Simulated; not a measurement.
# As4Th2, LDA: a self-consistent calculation at fixed positions

Program: an electronic-structure code (development build), plane waves with its own PAW datasets. The cell matches entry 9008345 of the Crystallography Open Database, at 0.996 times its volume per atom.

## Input

Lengths are in Å, energies in eV and positions fractional. Keys for the starting density, mixing and convergence are left out.

```yaml
crystal:
  lattice:
    - [4.081155, 0.0, 0.0]
    - [0.0, 4.081155, 0.0]
    - [0.0, 0.0, 8.564832]
  atoms:
    - { symbol: As, position: [0.0, 0.0, 0.0] }
    - { symbol: As, position: [0.5, 0.5, 0.0] }
    - { symbol: As, position: [0.5, 0.0, 0.64] }
    - { symbol: As, position: [0.0, 0.5, 0.36] }
    - { symbol: Th, position: [0.5, 0.0, 0.28] }
    - { symbol: Th, position: [0.0, 0.5, 0.72] }
kpoints:
  mp_grid: { grid: [5, 5, 2], shift: [0.0, 0.0, 0.5] }
magnetization:
  spin_polarized: false
scf:
  occupations: { method: gaussian, width: 0.07 }
  lower_state_search: "off"
hamiltonian:
  pseudopotentials: { kind: paw }
  xc: lda
basis:
  ecutwfc: 420
```

## Result

- Free energy: -44845.7859 eV per cell, -7474.2977 eV per atom (its zero depends on the PAW datasets)
- Energy extrapolated to zero smearing: -44845.7839 eV per cell
- Valence electrons: 84
- k-points at the start of the run: 6
- Spin: not polarised

Electrons near each atom are the smooth valence density's integral over a sphere (radii in Å: As 1.40, Th 1.40). The spheres may overlap, only waves up to 11 Å⁻¹ are summed, and the values aren't ionic charges.

| Atom | Electrons |
|---|---|
| As 1 | 13.99 |
| As 2 | 13.99 |
| As 3 | 14.24 |
| As 4 | 14.24 |
| Th 5 | 8.57 |
| Th 6 | 8.57 |

Long-wave Fourier components of the smooth valence density, as its integral over the cell times exp(-iG·r), in electrons:

| h k l | d, Å | Re | Im |
|---|---|---|---|
| 0 0 1 | 8.565 | 6.36 | 0.00 |
| 0 0 2 | 4.282 | 7.29 | 0.00 |
| 0 1 1 | 3.684 | 0.00 | 6.93 |
| 0 1 -1 | 3.684 | 0.00 | -6.93 |
| 1 0 1 | 3.684 | 0.00 | -6.93 |
| 1 0 -1 | 3.684 | 0.00 | 6.93 |
| 0 1 2 | 2.954 | 0.00 | -17.0 |
| 0 1 -2 | 2.954 | 0.00 | 17.0 |
| 1 0 2 | 2.954 | 0.00 | 17.0 |
| 1 0 -2 | 2.954 | 0.00 | -17.0 |
| 1 1 0 | 2.886 | -6.99 | 0.00 |
| 1 -1 0 | 2.886 | -6.99 | 0.00 |
| 0 0 3 | 2.855 | 40.1 | 0.00 |
| 1 1 1 | 2.735 | 32.0 | 0.00 |

This state isn't known to be the ground state.
